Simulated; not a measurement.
# TiZn15Se16, PBE +U: a self-consistent calculation at fixed positions

Program: an electronic-structure code (development build), plane waves with its own PAW datasets. The cell is a crystal's, with a point defect. It was generated, and needn't be a real material.

## Input

Lengths are in Å, energies in eV and positions fractional. Keys for the starting density, mixing and convergence are left out.

```yaml
crystal:
  lattice:
    - [-5.72290727, 5.72290727, 5.72290727]
    - [5.72290727, -5.72290727, 5.72290727]
    - [5.72290727, 5.72290727, -5.72290727]
  atoms:
    - { symbol: Ti, position: [0.0, 0.0, 0.0], spin: 1.0 }
    - { symbol: Zn, position: [0.0, 0.25, 0.75] }
    - { symbol: Zn, position: [0.0, 0.5, 0.5] }
    - { symbol: Zn, position: [0.0, 0.75, 0.25] }
    - { symbol: Zn, position: [0.25, 0.0, 0.75] }
    - { symbol: Zn, position: [0.25, 0.25, 0.5] }
    - { symbol: Zn, position: [0.25, 0.5, 0.25] }
    - { symbol: Zn, position: [0.25, 0.75, 0.0] }
    - { symbol: Zn, position: [0.5, 0.0, 0.5] }
    - { symbol: Zn, position: [0.5, 0.25, 0.25] }
    - { symbol: Zn, position: [0.5, 0.5, 0.0] }
    - { symbol: Zn, position: [0.5, 0.75, 0.75] }
    - { symbol: Zn, position: [0.75, 0.0, 0.25] }
    - { symbol: Zn, position: [0.75, 0.25, 0.0] }
    - { symbol: Zn, position: [0.75, 0.5, 0.75] }
    - { symbol: Zn, position: [0.75, 0.75, 0.5] }
    - { symbol: Se, position: [0.260696333, 0.260696333, 0.260696333] }
    - { symbol: Se, position: [0.25, 0.5, 0.0] }
    - { symbol: Se, position: [0.25, 0.75, 0.75] }
    - { symbol: Se, position: [0.25, 0.0, 0.5] }
    - { symbol: Se, position: [0.5, 0.25, 0.0] }
    - { symbol: Se, position: [0.5, 0.5, 0.75] }
    - { symbol: Se, position: [0.5, 0.75, 0.5] }
    - { symbol: Se, position: [0.5, 0.0, 0.25] }
    - { symbol: Se, position: [0.75, 0.25, 0.75] }
    - { symbol: Se, position: [0.75, 0.5, 0.5] }
    - { symbol: Se, position: [0.75, 0.75, 0.25] }
    - { symbol: Se, position: [0.739303667, 0.0, 0.0] }
    - { symbol: Se, position: [0.0, 0.25, 0.5] }
    - { symbol: Se, position: [0.0, 0.5, 0.25] }
    - { symbol: Se, position: [0.0, 0.739303667, 0.0] }
    - { symbol: Se, position: [0.0, 0.0, 0.739303667] }
kpoints:
  mp_grid: { grid: [3, 3, 3], shift: [0.5, 0.5, 0.5] }
magnetization:
  spin_polarized: true
scf:
  occupations: { method: gaussian, width: 0.0127 }
hamiltonian:
  pseudopotentials: { kind: paw }
  xc: pbe
  hubbard:
    projectors: all-electron-ortho-atomic
    sites: [{ species: Ti, l: d, u_eff: 5.23 }]
basis:
  ecutwfc: 420
total_charge: 1
```

## Result

- Free energy: -139817.1186 eV per cell, -4369.2850 eV per atom (its zero depends on the PAW datasets)
- Energy extrapolated to zero smearing: -139817.1186 eV per cell
- Valence electrons: 447
- k-points at the start of the run: 14 (the crystal's symmetry wasn't imposed)
- Spin: collinear

Electrons near each atom are the smooth valence density's integral over a sphere (radii in Å: Ti 1.40, Zn 1.40, Se 1.40). The spheres may overlap, only waves up to 11 Å⁻¹ are summed, and the values aren't ionic charges. The spin moments are the program's own, from other spheres that don't overlap.

| Atom | Electrons | Spin moment, μB |
|---|---|---|
| Ti 1 | 10.55 | 0.97 |
| Zn 2 | 11.28 | 0.00 |
| Zn 3 | 11.27 | 0.00 |
| Zn 4 | 11.28 | 0.00 |
| Zn 5 | 11.28 | 0.00 |
| Zn 6 | 11.28 | 0.00 |
| Zn 7 | 11.28 | 0.00 |
| Zn 8 | 11.28 | 0.00 |
| Zn 9 | 11.27 | 0.00 |
| Zn 10 | 11.28 | 0.00 |
| Zn 11 | 11.27 | 0.00 |
| Zn 12 | 11.28 | 0.00 |
| Zn 13 | 11.28 | 0.00 |
| Zn 14 | 11.28 | 0.00 |
| Zn 15 | 11.28 | 0.00 |
| Zn 16 | 11.28 | 0.00 |
| Se 17 | 15.16 | -0.03 |
| Se 18 | 15.10 | 0.00 |
| Se 19 | 15.10 | 0.00 |
| Se 20 | 15.10 | 0.00 |
| Se 21 | 15.10 | 0.00 |
| Se 22 | 15.10 | 0.00 |
| Se 23 | 15.10 | 0.00 |
| Se 24 | 15.10 | 0.00 |
| Se 25 | 15.10 | 0.00 |
| Se 26 | 15.10 | 0.00 |
| Se 27 | 15.10 | 0.00 |
| Se 28 | 15.16 | -0.03 |
| Se 29 | 15.10 | 0.00 |
| Se 30 | 15.10 | 0.00 |
| Se 31 | 15.16 | -0.03 |
| Se 32 | 15.16 | -0.03 |

Eigenvalues of the Hubbard occupation matrices (spin up; spin down):

- Ti 1 3d: 0.07 0.16 0.25 0.25 0.99; 0.04 0.05 0.14 0.16 0.16

Long-wave Fourier components of the smooth valence density, as its integral over the cell times exp(-iG·r), in electrons:

| h k l | d, Å | Re | Im |
|---|---|---|---|
| 0 0 1 | 8.093 | -2.49 | 0.00 |
| 0 1 0 | 8.093 | -2.50 | 0.00 |
| 0 1 -1 | 8.093 | -2.49 | 0.00 |
| 1 0 0 | 8.093 | -2.49 | 0.00 |
| 1 0 -1 | 8.093 | -2.50 | 0.00 |
| 1 -1 0 | 8.093 | -2.49 | 0.00 |
| 1 1 -1 | 5.723 | -4.48 | 0.00 |
| 1 -1 1 | 5.723 | -4.46 | 0.00 |
| 1 -1 -1 | 5.723 | -4.48 | 0.00 |
| 0 2 -1 | 4.673 | -2.55 | -1.70 |
| 1 1 0 | 4.673 | -2.55 | 1.70 |
| 1 1 -2 | 4.673 | -2.55 | 1.70 |
| 2 0 -1 | 4.673 | -2.55 | -1.70 |
| 0 1 1 | 4.673 | -2.55 | 1.70 |

This state isn't known to be the ground state.
